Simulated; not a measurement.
# NGa, r2SCAN with spin-orbit coupling: a self-consistent calculation at fixed positions

Program: an electronic-structure code (development build), plane waves with its own PAW datasets. The cell is a known structure type with other elements put in, at an estimated volume. It was generated, and needn't be a real material.

## Input

Lengths are in Å, energies in eV and positions fractional. Keys for the starting density, mixing and convergence are left out.

```yaml
crystal:
  lattice:
    - [3.319871, 0.0, 0.0]
    - [0.0, 3.319871, 0.0]
    - [0.0, 0.0, 3.319871]
  atoms:
    - { symbol: "N", position: [0.5, 0.5, 0.5] }
    - { symbol: Ga, position: [0.0, 0.0, 0.0] }
kpoints:
  mp_grid: { grid: [5, 5, 5], shift: [0.5, 0.5, 0.5] }
magnetization:
  noncollinear: true
  spin_orbit: true
scf:
  occupations: { method: fermi_dirac }
hamiltonian:
  pseudopotentials: { kind: paw_fr }
  xc: r2scan
basis:
  ecutwfc: 500
```

## Result

- Free energy: -4167.9482 eV per cell, -2083.9741 eV per atom (its zero depends on the PAW datasets)
- Energy extrapolated to zero smearing: -4167.8949 eV per cell
- Valence electrons: 18
- k-points at the start of the run: 10
- Spin: spinor wavefunctions, with every site's spin moment under 0.01 μB

Electrons near each atom are the smooth valence density's integral over a sphere (radii in Å: N 1.02, Ga 1.40). The spheres may overlap, only waves up to 11 Å⁻¹ are summed, and the values aren't ionic charges.

| Atom | Electrons |
|---|---|
| N 1 | 4.26 |
| Ga 2 | 11.34 |

Long-wave Fourier components of the smooth valence density, as its integral over the cell times exp(-iG·r), in electrons:

| h k l | d, Å | Re | Im |
|---|---|---|---|
| 0 0 1 | 3.320 | 5.85 | 0.00 |
| 0 1 0 | 3.320 | 5.85 | 0.00 |
| 1 0 0 | 3.320 | 5.85 | 0.00 |
| 0 1 1 | 2.348 | 10.3 | 0.00 |
| 0 1 -1 | 2.348 | 10.3 | 0.00 |
| 1 0 1 | 2.348 | 10.3 | 0.00 |
| 1 0 -1 | 2.348 | 10.3 | 0.00 |
| 1 1 0 | 2.348 | 10.3 | 0.00 |
| 1 -1 0 | 2.348 | 10.3 | 0.00 |
| 1 1 1 | 1.917 | 5.07 | 0.00 |
| 1 1 -1 | 1.917 | 5.07 | 0.00 |
| 1 -1 1 | 1.917 | 5.07 | 0.00 |
| 1 -1 -1 | 1.917 | 5.07 | 0.00 |
| 0 0 2 | 1.660 | 7.24 | 0.00 |

A later search on this cell and these settings reached a state 256 meV per atom lower, so the state above isn't the ground state.
